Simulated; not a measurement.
# Au4Yb2, PBE: a self-consistent calculation at fixed positions

Program: an electronic-structure code (development build), plane waves with its own PAW datasets. The cell is a known structure type with other elements put in, at an estimated volume. It was generated, and needn't be a real material.

## Input

Lengths are in Å, energies in eV and positions fractional. Keys for the starting density, mixing and convergence are left out.

```yaml
crystal:
  lattice:
    - [2.38685761, 4.13416142, 0.0]
    - [-2.38685761, 4.13416142, 3.1205802]
    - [4.77371523, 0.0, 3.1205802]
  atoms:
    - { symbol: Au, position: [0.275, 0.3917, 0.0583] }
    - { symbol: Au, position: [0.775, 0.8917, 0.5583] }
    - { symbol: Au, position: [0.225, 0.1083, 0.4417] }
    - { symbol: Au, position: [0.725, 0.6083, 0.9417] }
    - { symbol: Yb, position: [0.0, 0.0, 0.0], spin: 1.0 }
    - { symbol: Yb, position: [0.5, 0.5, 0.5], spin: -1.0 }
kpoints:
  mp_grid: { grid: [5, 4, 4], shift: [0.5, 0.0, 0.0] }
magnetization:
  spin_polarized: true
scf:
  occupations: { method: cold, width: 0.0531 }
hamiltonian:
  pseudopotentials: { kind: paw }
  xc: pbe
basis:
  ecutwfc: 420
```

## Result

- Free energy: -80191.2590 eV per cell, -13365.2098 eV per atom (its zero depends on the PAW datasets)
- Energy extrapolated to zero smearing: -80191.2588 eV per cell
- Valence electrons: 124
- k-points at the start of the run: 42
- Spin: collinear, with every site's spin moment under 0.01 μB

Electrons near each atom are the smooth valence density's integral over a sphere (radii in Å: Au 1.40, Yb 1.40). The spheres may overlap, only waves up to 11 Å⁻¹ are summed, and the values aren't ionic charges.

| Atom | Electrons |
|---|---|
| Au 1 | 17.90 |
| Au 2 | 17.90 |
| Au 3 | 17.90 |
| Au 4 | 17.90 |
| Yb 5 | 22.09 |
| Yb 6 | 22.09 |

Long-wave Fourier components of the smooth valence density, as the integral over the cell of the density times exp(-iG·r), in electrons:

| h k l | d, Å | Re | Im |
|---|---|---|---|
| 1 0 1 | 4.134 | 9.13 | 0.00 |
| 1 1 0 | 4.134 | 9.13 | 0.00 |
| 0 1 -1 | 4.134 | 9.11 | 0.00 |
| 0 1 1 | 3.121 | -12.4 | 0.00 |
| 1 1 2 | 2.491 | 37.0 | 0.00 |
| 1 0 -1 | 2.491 | 37.0 | 0.00 |
| 1 2 1 | 2.491 | 57.7 | 0.00 |
| 1 -1 0 | 2.491 | 57.7 | 0.00 |
| 0 0 2 | 2.491 | 57.7 | 0.00 |
| 0 2 0 | 2.491 | 37.1 | 0.00 |
| 2 1 1 | 2.387 | 64.6 | 0.00 |
| 1 2 -1 | 2.387 | 64.6 | 0.00 |
| 1 -1 2 | 2.387 | 64.6 | 0.00 |
| 2 0 2 | 2.067 | 9.69 | 0.00 |

This state isn't known to be the ground state.
